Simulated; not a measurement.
# P2Ni2Y, HSE06: a self-consistent calculation at fixed positions

Program: an electronic-structure code (development build), plane waves with its own PAW datasets. The cell is strained, with displaced atoms. It was generated, and needn't be a real material.

## Input

Lengths are in Å, energies in eV and positions fractional. Keys for the starting density, mixing and convergence are left out.

```yaml
crystal:
  lattice:
    - [0.001434, 3.835592, -0.003769]
    - [3.840722, 0.001434, 0.000296]
    - [1.920721, 1.923069, -4.648155]
  atoms:
    - { symbol: P, position: [0.371845, 0.348723, 0.277057] }
    - { symbol: P, position: [0.613656, 0.659777, 0.715837] }
    - { symbol: Ni, position: [0.72143, 0.241364, 0.509722], spin: 2.0 }
    - { symbol: Ni, position: [0.293247, 0.768539, 0.480766], spin: 2.0 }
    - { symbol: "Y", position: [0.996969, 0.021398, 0.996188] }
kpoints:
  mp_grid: { grid: [3, 3, 2], shift: [0, 0, 0] }
magnetization:
  spin_polarized: true
scf:
  occupations: { method: methfessel_paxton, width: 0.0404 }
hamiltonian:
  pseudopotentials: { kind: paw }
  xc: hse06
basis:
  ecutwfc: 420
```

## Result

The hybrid ran on the mesh above. Its free energy and density were then corrected to a 5×5×4 mesh, by adding the change that a PBE run showed between the two meshes.

- Free energy: -17043.4116 eV per cell, -3408.6823 eV per atom (its zero depends on the PAW datasets)
- Valence electrons: 57
- k-points at the start of the run: 10
- Spin: collinear
- Total spin moment of the cell: about 0.3 μB

Electrons near each atom are the smooth valence density's integral over a sphere (radii in Å: P 1.39, Ni 1.38, Y 1.40). The spheres may overlap, only waves up to 11 Å⁻¹ are summed, and the values aren't ionic charges. The spin moments are the program's own, from other spheres that don't overlap.

| Atom | Electrons | Spin moment, μB |
|---|---|---|
| P 1 | 5.32 | 0.02 |
| P 2 | 5.42 | 0.02 |
| Ni 3 | 18.65 | 0.07 |
| Ni 4 | 18.71 | 0.08 |
| Y 5 | 8.96 | 0.04 |

Long-wave Fourier components of the smooth valence density, as its integral over the cell times exp(-iG·r), in electrons:

| h k l | d, Å | Re | Im |
|---|---|---|---|
| 0 0 1 | 4.646 | -25.2 | -0.79 |
| 0 1 0 | 3.550 | 6.03 | -0.86 |
| 0 1 1 | 3.549 | 2.97 | -0.69 |
| 1 0 1 | 3.548 | 7.65 | 0.03 |
| 1 0 0 | 3.543 | -3.86 | 0.27 |
| 1 1 1 | 2.715 | -18.1 | 0.92 |
| 1 -1 0 | 2.713 | -18.6 | 1.30 |
| 1 0 2 | 2.412 | 4.58 | 0.41 |
| 0 1 -1 | 2.411 | 1.31 | -0.44 |
| 0 1 2 | 2.411 | 3.11 | -0.37 |
| 1 0 -1 | 2.408 | 13.0 | -0.56 |
| 1 1 2 | 2.345 | 26.9 | -0.70 |
| 1 -1 1 | 2.344 | 26.7 | 0.93 |
| 1 1 0 | 2.343 | 25.9 | -2.18 |

This state isn't known to be the ground state.
